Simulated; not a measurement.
# GdB2Ru3, r2SCAN +U: a self-consistent calculation at fixed positions

Program: an electronic-structure code (development build), plane waves with its own PAW datasets. The cell matches entry 4331424 of the Crystallography Open Database, at 0.991 times its volume per atom.

## Input

Lengths are in Å, energies in eV and positions fractional. Keys for the starting density, mixing and convergence are left out.

```yaml
crystal:
  lattice:
    - [5.4759929, 0.0, 0.0]
    - [-2.73799645, 4.74235141, 0.0]
    - [0.0, 0.0, 3.01463727]
  atoms:
    - { symbol: Gd, position: [0.0, 0.0, 0.0] }
    - { symbol: B, position: [0.3333, 0.6667, 0.0] }
    - { symbol: B, position: [0.6666, 0.3333, 0.0] }
    - { symbol: Ru, position: [0.5, 0.0, 0.5] }
    - { symbol: Ru, position: [0.5, 0.5, 0.5] }
    - { symbol: Ru, position: [0.0, 0.5, 0.5] }
kpoints:
  mp_grid: { grid: [4, 4, 6], shift: [0.0, 0.0, 0.5] }
magnetization:
  spin_polarized: true
scf:
  occupations: { method: fermi_dirac }
hamiltonian:
  pseudopotentials: { kind: paw }
  xc: r2scan
  hubbard:
    projectors: all-electron-ortho-atomic
    sites: [{ species: Gd, l: f, u_eff: 2.22 }]
basis:
  ecutwfc: 500
```

## Result

- Free energy: -27334.2861 eV per cell, -4555.7143 eV per atom (its zero depends on the PAW datasets)
- Energy extrapolated to zero smearing: -27334.2184 eV per cell
- Valence electrons: 72
- k-points at the start of the run: 21
- Spin: collinear
- Total spin moment of the cell: about 6.3 μB

Electrons near each atom are the smooth valence density's integral over a sphere (radii in Å: Gd 1.40, B 1.15, Ru 1.40). The spheres may overlap, only waves up to 11 Å⁻¹ are summed, and the values aren't ionic charges. The spin moments are the program's own, from other spheres that don't overlap.

| Atom | Electrons | Spin moment, μB |
|---|---|---|
| Gd 1 | 15.82 | 7.15 |
| B 2 | 3.19 | 0.00 |
| B 3 | 3.19 | 0.00 |
| Ru 4 | 15.57 | -0.29 |
| Ru 5 | 15.57 | -0.29 |
| Ru 6 | 15.57 | -0.29 |

Eigenvalues of the Hubbard occupation matrices (spin up; spin down):

- Gd 1 4f: 1.00 1.00 1.00 1.00 1.00 1.00 1.00; 0.00 0.01 0.01 0.01 0.01 0.01 0.01

Long-wave Fourier components of the smooth valence density, as its integral over the cell times exp(-iG·r), in electrons:

| h k l | d, Å | Re | Im |
|---|---|---|---|
| 0 1 0 | 4.742 | -1.14 | 0.00 |
| 1 0 0 | 4.742 | -1.14 | 0.00 |
| 1 -1 0 | 4.742 | -1.14 | 0.00 |
| 0 0 1 | 3.015 | -15.9 | 0.00 |
| 1 1 0 | 2.738 | 2.87 | 0.00 |
| 1 -2 0 | 2.738 | 2.87 | 0.00 |
| 2 -1 0 | 2.738 | 2.87 | 0.00 |
| 0 1 1 | 2.544 | 15.9 | 0.00 |
| 0 1 -1 | 2.544 | 15.9 | 0.00 |
| 1 0 1 | 2.544 | 15.9 | 0.00 |
| 1 0 -1 | 2.544 | 15.9 | 0.00 |
| 1 -1 1 | 2.544 | 15.9 | 0.00 |
| 1 -1 -1 | 2.544 | 15.9 | 0.00 |
| 0 2 0 | 2.371 | 29.5 | 0.00 |

This state isn't known to be the ground state.
